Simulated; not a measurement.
# S7SeMg2Sc4, a composed functional: a self-consistent calculation at fixed positions

Program: an electronic-structure code (development build), plane waves with its own PAW datasets. The cell is a crystal's, with a point defect. It was generated, and needn't be a real material.

## Input

Lengths are in Å, energies in eV and positions fractional. Keys for the starting density, mixing and convergence are left out.

```yaml
crystal:
  lattice:
    - [-0.065831, 5.444098, 5.295429]
    - [5.244747, -0.109074, 5.338672]
    - [5.209484, 5.452078, -0.073811]
  atoms:
    - { symbol: S, position: [0.392032, 0.359628, 0.374838] }
    - { symbol: S, position: [0.41838, 0.872272, 0.829998] }
    - { symbol: S, position: [0.386923, 0.408461, 0.844941] }
    - { symbol: S, position: [0.88205, 0.37601, 0.889377] }
    - { symbol: S, position: [0.854134, 0.389761, 0.386215] }
    - { symbol: S, position: [0.862665, 0.854577, 0.858561] }
    - { symbol: Se, position: [0.361597, 0.87569, 0.377782] }
    - { symbol: S, position: [0.887317, 0.84787, 0.402795] }
    - { symbol: Mg, position: [0.994641, 0.016268, 0.004079] }
    - { symbol: Mg, position: [0.247455, 0.256085, 0.258187] }
    - { symbol: Sc, position: [0.64699, 0.606952, 0.654779] }
    - { symbol: Sc, position: [0.106229, 0.63634, 0.654635] }
    - { symbol: Sc, position: [0.633735, 0.632079, 0.111694] }
    - { symbol: Sc, position: [0.625855, 0.130005, 0.617312] }
kpoints:
  mp_grid: { grid: [3, 3, 3], shift: [0.0, 0.5, 0.0] }
magnetization:
  spin_polarized: false
scf:
  occupations: { method: fermi_dirac }
  lower_state_search: "off"
hamiltonian:
  pseudopotentials: { kind: paw }
  xc:
    exchange: { pbe: { weight: 1.0, kappa: 1.091, mu: 0.2765 } }
    correlation: lda
basis:
  ecutwfc: 420
```

## Result

- Free energy: -24689.1233 eV per cell, -1763.5088 eV per atom (its zero depends on the PAW datasets)
- Energy extrapolated to zero smearing: -24689.1232 eV per cell
- Valence electrons: 122
- k-points at the start of the run: 14
- Spin: not polarised

Electrons near each atom are the smooth valence density's integral over a sphere (radii in Å: S 1.32, Se 1.40, Mg 1.40, Sc 1.40). The spheres may overlap, only waves up to 11 Å⁻¹ are summed, and the values aren't ionic charges.

| Atom | Electrons |
|---|---|
| S 1 | 5.50 |
| S 2 | 5.55 |
| S 3 | 5.51 |
| S 4 | 5.59 |
| S 5 | 5.50 |
| S 6 | 5.64 |
| Se 7 | 15.25 |
| S 8 | 5.50 |
| Mg 9 | 8.96 |
| Mg 10 | 9.23 |
| Sc 11 | 9.67 |
| Sc 12 | 9.71 |
| Sc 13 | 9.52 |
| Sc 14 | 9.49 |

Long-wave Fourier components of the smooth valence density, as its integral over the cell times exp(-iG·r), in electrons:

| h k l | d, Å | Re | Im |
|---|---|---|---|
| 0 1 0 | 6.270 | 0.04 | 11.7 |
| 0 0 1 | 6.217 | -11.7 | 2.23 |
| 1 0 0 | 6.207 | -9.73 | 0.98 |
| 1 1 1 | 6.106 | -11.8 | -1.01 |
| 1 0 1 | 5.501 | -3.13 | 10.2 |
| 1 1 0 | 5.353 | -1.43 | -9.79 |
| 0 1 1 | 5.259 | -6.56 | -9.79 |
| 0 1 -1 | 3.878 | 6.75 | 3.30 |
| 1 -1 0 | 3.838 | 6.51 | -4.22 |
| 2 1 1 | 3.796 | 24.6 | 0.78 |
| 1 1 2 | 3.766 | 24.3 | -1.88 |
| 1 0 -1 | 3.763 | 25.2 | 2.52 |
| 1 2 1 | 3.740 | 6.43 | -6.73 |
| 1 -1 1 | 3.331 | 22.8 | -4.25 |

This state isn't known to be the ground state.
